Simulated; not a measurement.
# TlBiS2, PBE: a self-consistent calculation at fixed positions

Program: an electronic-structure code (development build), plane waves with its own PAW datasets. The cell is strained, with displaced atoms. It was generated, and needn't be a real material.

## Input

Lengths are in Å, energies in eV and positions fractional. Keys for the starting density, mixing and convergence are left out.

```yaml
crystal:
  lattice:
    - [2.105573, 3.65629, 0.07078]
    - [-2.122036, 3.665795, 0.091918]
    - [-0.032063, -2.273827, 7.313484]
  atoms:
    - { symbol: Tl, position: [0.506667, 0.514713, 0.501515] }
    - { symbol: Bi, position: [0.996017, 0.996777, 0.01902] }
    - { symbol: S, position: [0.277496, 0.250323, 0.780711] }
    - { symbol: S, position: [0.734713, 0.761278, 0.212885] }
kpoints:
  mp_grid: { grid: [5, 5, 3], shift: [0.5, 0.0, 0.5] }
magnetization:
  spin_polarized: false
scf:
  occupations: { method: fermi_dirac }
  lower_state_search: "off"
hamiltonian:
  pseudopotentials: { kind: paw }
  xc: pbe
basis:
  ecutwfc: 420
```

## Result

- Free energy: -25646.3338 eV per cell, -6411.5834 eV per atom (its zero depends on the PAW datasets)
- Energy extrapolated to zero smearing: -25646.3332 eV per cell
- Valence electrons: 40
- k-points at the start of the run: 38
- Spin: not polarised

Electrons near each atom are the smooth valence density's integral over a sphere (radii in Å: Tl 1.40, Bi 1.40, S 1.32). The spheres may overlap, only waves up to 11 Å⁻¹ are summed, and the values aren't ionic charges.

| Atom | Electrons |
|---|---|
| Tl 1 | 11.15 |
| Bi 2 | 12.58 |
| S 3 | 5.15 |
| S 4 | 5.24 |

Long-wave Fourier components of the smooth valence density, as its integral over the cell times exp(-iG·r), in electrons:

| h k l | d, Å | Re | Im |
|---|---|---|---|
| 0 0 1 | 7.362 | 3.81 | -1.36 |
| 0 0 2 | 3.681 | 11.0 | -2.61 |
| 0 1 0 | 3.636 | 1.33 | 0.93 |
| 1 0 0 | 3.613 | 0.12 | 0.61 |
| 1 1 -1 | 3.583 | 0.21 | 2.55 |
| 1 1 0 | 3.520 | 10.4 | -0.16 |
| 1 0 -1 | 3.455 | 10.2 | 1.40 |
| 0 1 -1 | 3.448 | 10.4 | 0.94 |
| 0 1 1 | 3.099 | 20.7 | -1.62 |
| 1 0 1 | 3.067 | 20.2 | -1.21 |
| 1 1 -2 | 2.989 | 19.3 | 0.76 |
| 1 1 1 | 2.882 | -0.59 | 0.47 |
| 1 0 -2 | 2.796 | -0.73 | 2.15 |
| 0 1 -2 | 2.779 | -1.39 | 2.48 |

This state isn't known to be the ground state.
